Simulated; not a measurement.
# KC, r2SCAN: a self-consistent calculation at fixed positions

Program: an electronic-structure code (development build), plane waves with its own PAW datasets. The cell is a known structure type with other elements put in, at an estimated volume. It was generated, and needn't be a real material.

## Input

Lengths are in Å, energies in eV and positions fractional. Keys for the starting density, mixing and convergence are left out.

```yaml
crystal:
  lattice:
    - [0.0, 2.953763, 2.953763]
    - [2.953763, 0.0, 2.953763]
    - [2.953763, 2.953763, 0.0]
  atoms:
    - { symbol: K, position: [0.0, 0.0, 0.0] }
    - { symbol: C, position: [0.5, 0.5, 0.5] }
kpoints:
  mp_grid: { grid: [5, 5, 5], shift: [0.0, 0.0, 0.0] }
magnetization:
  spin_polarized: false
scf:
  occupations: { method: fermi_dirac }
  lower_state_search: "off"
hamiltonian:
  pseudopotentials: { kind: paw }
  xc: r2scan
basis:
  ecutwfc: 500
```

## Result

- Free energy: -1788.3574 eV per cell, -894.1787 eV per atom (its zero depends on the PAW datasets)
- Energy extrapolated to zero smearing: -1788.2660 eV per cell
- Valence electrons: 13
- k-points at the start of the run: 10
- Spin: not polarised

Electrons near each atom are the smooth valence density's integral over a sphere (radii in Å: K 1.40, C 1.06). The spheres may overlap, only waves up to 11 Å⁻¹ are summed, and the values aren't ionic charges.

| Atom | Electrons |
|---|---|
| K 1 | 7.87 |
| C 2 | 3.08 |

Long-wave Fourier components of the smooth valence density, as its integral over the cell times exp(-iG·r), in electrons:

| h k l | d, Å | Re | Im |
|---|---|---|---|
| 0 0 1 | 3.411 | 3.06 | 0.00 |
| 0 1 0 | 3.411 | 3.06 | 0.00 |
| 1 0 0 | 3.411 | 3.06 | 0.00 |
| 1 1 1 | 3.411 | 3.06 | 0.00 |
| 0 1 1 | 2.954 | 7.14 | 0.00 |
| 1 0 1 | 2.954 | 7.14 | 0.00 |
| 1 1 0 | 2.954 | 7.14 | 0.00 |
| 0 1 -1 | 2.089 | 4.35 | 0.00 |
| 1 0 -1 | 2.089 | 4.35 | 0.00 |
| 1 1 2 | 2.089 | 4.35 | 0.00 |
| 1 2 1 | 2.089 | 4.35 | 0.00 |
| 1 -1 0 | 2.089 | 4.35 | 0.00 |
| 2 1 1 | 2.089 | 4.35 | 0.00 |
| 0 1 2 | 1.781 | 1.55 | 0.00 |

This state isn't known to be the ground state.
